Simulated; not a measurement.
# Pd4Ba2Sb8, PBE: a self-consistent calculation at fixed positions

Program: an electronic-structure code (development build), plane waves with its own PAW datasets. The cell is a known structure type with other elements put in, then strained and with its atoms displaced. It was generated, and needn't be a real material.

## Input

Lengths are in Å, energies in eV and positions fractional. Keys for the starting density, mixing and convergence are left out.

```yaml
crystal:
  lattice:
    - [-3.521836, 4.805335, -0.030046]
    - [3.417219, -0.150911, 11.940101]
    - [3.53961, 4.818398, -0.097773]
  atoms:
    - { symbol: Pd, position: [0.283983, 0.576767, 0.969226] }
    - { symbol: Pd, position: [0.963074, 0.925252, 0.285853] }
    - { symbol: Pd, position: [0.707795, 0.415735, 0.043721] }
    - { symbol: Pd, position: [0.045293, 0.078555, 0.709465] }
    - { symbol: Ba, position: [0.109023, 0.244775, 0.121481] }
    - { symbol: Ba, position: [0.87427, 0.745908, 0.88697] }
    - { symbol: Sb, position: [0.114895, 0.593951, 0.397001] }
    - { symbol: Sb, position: [0.487684, 0.592833, 0.508598] }
    - { symbol: Sb, position: [0.505847, 0.907567, 0.464449] }
    - { symbol: Sb, position: [0.405841, 0.90335, 0.108239] }
    - { symbol: Sb, position: [0.884534, 0.399509, 0.604945] }
    - { symbol: Sb, position: [0.514117, 0.405782, 0.492024] }
    - { symbol: Sb, position: [0.492515, 0.094753, 0.529704] }
    - { symbol: Sb, position: [0.581231, 0.092807, 0.899956] }
kpoints:
  mp_grid: { grid: [3, 2, 3], shift: [0.0, 0.0, 0.0] }
magnetization:
  spin_polarized: false
scf:
  occupations: { method: fermi_dirac }
  lower_state_search: "off"
hamiltonian:
  pseudopotentials: { kind: paw }
  xc: pbe
basis:
  ecutwfc: 420
```

## Result

- Free energy: -91661.6010 eV per cell, -6547.2572 eV per atom (its zero depends on the PAW datasets)
- Energy extrapolated to zero smearing: -91661.4516 eV per cell
- Valence electrons: 212
- k-points at the start of the run: 10
- Spin: not polarised

Electrons near each atom are the smooth valence density's integral over a sphere (radii in Å: Pd 1.40, Ba 1.40, Sb 1.40). The spheres may overlap, only waves up to 11 Å⁻¹ are summed, and the values aren't ionic charges.

| Atom | Electrons |
|---|---|
| Pd 1 | 17.28 |
| Pd 2 | 17.25 |
| Pd 3 | 17.27 |
| Pd 4 | 17.24 |
| Ba 5 | 7.31 |
| Ba 6 | 7.30 |
| Sb 7 | 13.45 |
| Sb 8 | 13.51 |
| Sb 9 | 13.56 |
| Sb 10 | 13.58 |
| Sb 11 | 13.43 |
| Sb 12 | 13.52 |
| Sb 13 | 13.55 |
| Sb 14 | 13.53 |

Long-wave Fourier components of the smooth valence density, as its integral over the cell times exp(-iG·r), in electrons:

| h k l | d, Å | Re | Im |
|---|---|---|---|
| 0 1 0 | 11.969 | 0.73 | -1.57 |
| 0 2 0 | 5.985 | 58.9 | 0.04 |
| 0 0 1 | 5.585 | -16.2 | -2.44 |
| 1 -1 0 | 5.530 | -18.8 | -0.93 |
| 1 0 0 | 5.529 | -19.4 | -1.29 |
| 0 1 1 | 5.508 | 20.5 | 0.39 |
| 1 0 1 | 4.811 | 1.45 | 0.13 |
| 0 1 -1 | 4.708 | -20.9 | 0.71 |
| 1 -2 0 | 4.630 | 21.3 | -1.61 |
| 1 1 0 | 4.628 | 19.7 | -1.13 |
| 0 2 1 | 4.572 | 20.3 | -1.10 |
| 1 -1 1 | 4.505 | -11.6 | 0.82 |
| 1 1 1 | 4.423 | 12.2 | -0.76 |
| 0 3 0 | 3.990 | 2.85 | 0.10 |

This state isn't known to be the ground state.
